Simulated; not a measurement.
# CePd3Ga, a composed functional: a self-consistent calculation at fixed positions

Program: an electronic-structure code (development build), plane waves with its own PAW datasets. The cell is a known structure type with other elements put in, at an estimated volume. It was generated, and needn't be a real material.

## Input

Lengths are in Å, energies in eV and positions fractional. Keys for the starting density, mixing and convergence are left out.

```yaml
crystal:
  lattice:
    - [4.35577416, 0.0, 0.0]
    - [0.0, 4.35577416, 0.0]
    - [0.0, 0.0, 4.35577416]
  atoms:
    - { symbol: Ce, position: [0.0, 0.0, 0.0] }
    - { symbol: Pd, position: [0.0, 0.5, 0.5] }
    - { symbol: Pd, position: [0.5, 0.0, 0.5] }
    - { symbol: Pd, position: [0.5, 0.5, 0.0] }
    - { symbol: Ga, position: [0.5, 0.5, 0.5] }
kpoints:
  mp_grid: { grid: [4, 4, 4], shift: [0.5, 0.5, 0.5] }
magnetization:
  spin_polarized: false
scf:
  occupations: { method: cold, width: 0.0569 }
  lower_state_search: "off"
hamiltonian:
  pseudopotentials: { kind: paw }
  xc: { exchange: { pbe: 0.79, rpw86: 0.21 }, correlation: pbe }
basis:
  ecutwfc: 420
```

## Result

- Free energy: -31323.3541 eV per cell, -6264.6708 eV per atom (its zero depends on the PAW datasets)
- Energy extrapolated to zero smearing: -31323.3520 eV per cell
- Valence electrons: 79
- k-points at the start of the run: 4
- Spin: not polarised

Electrons near each atom are the smooth valence density's integral over a sphere (radii in Å: Ce 1.40, Pd 1.40, Ga 1.40). The spheres may overlap, only waves up to 11 Å⁻¹ are summed, and the values aren't ionic charges.

| Atom | Electrons |
|---|---|
| Ce 1 | 9.40 |
| Pd 2 | 17.79 |
| Pd 3 | 17.79 |
| Pd 4 | 17.79 |
| Ga 5 | 14.10 |

Long-wave Fourier components of the smooth valence density, as its integral over the cell times exp(-iG·r), in electrons:

| h k l | d, Å | Re | Im |
|---|---|---|---|
| 0 0 1 | 4.356 | -17.9 | 0.00 |
| 0 1 0 | 4.356 | -17.9 | 0.00 |
| 1 0 0 | 4.356 | -17.9 | 0.00 |
| 0 1 1 | 3.080 | 2.05 | 0.00 |
| 0 1 -1 | 3.080 | 2.05 | 0.00 |
| 1 0 1 | 3.080 | 2.05 | 0.00 |
| 1 0 -1 | 3.080 | 2.05 | 0.00 |
| 1 1 0 | 3.080 | 2.05 | 0.00 |
| 1 -1 0 | 3.080 | 2.05 | 0.00 |
| 1 1 1 | 2.515 | 24.7 | 0.00 |
| 1 1 -1 | 2.515 | 24.7 | 0.00 |
| 1 -1 1 | 2.515 | 24.7 | 0.00 |
| 1 -1 -1 | 2.515 | 24.7 | 0.00 |
| 0 0 2 | 2.178 | 34.5 | 0.00 |

This state isn't known to be the ground state.
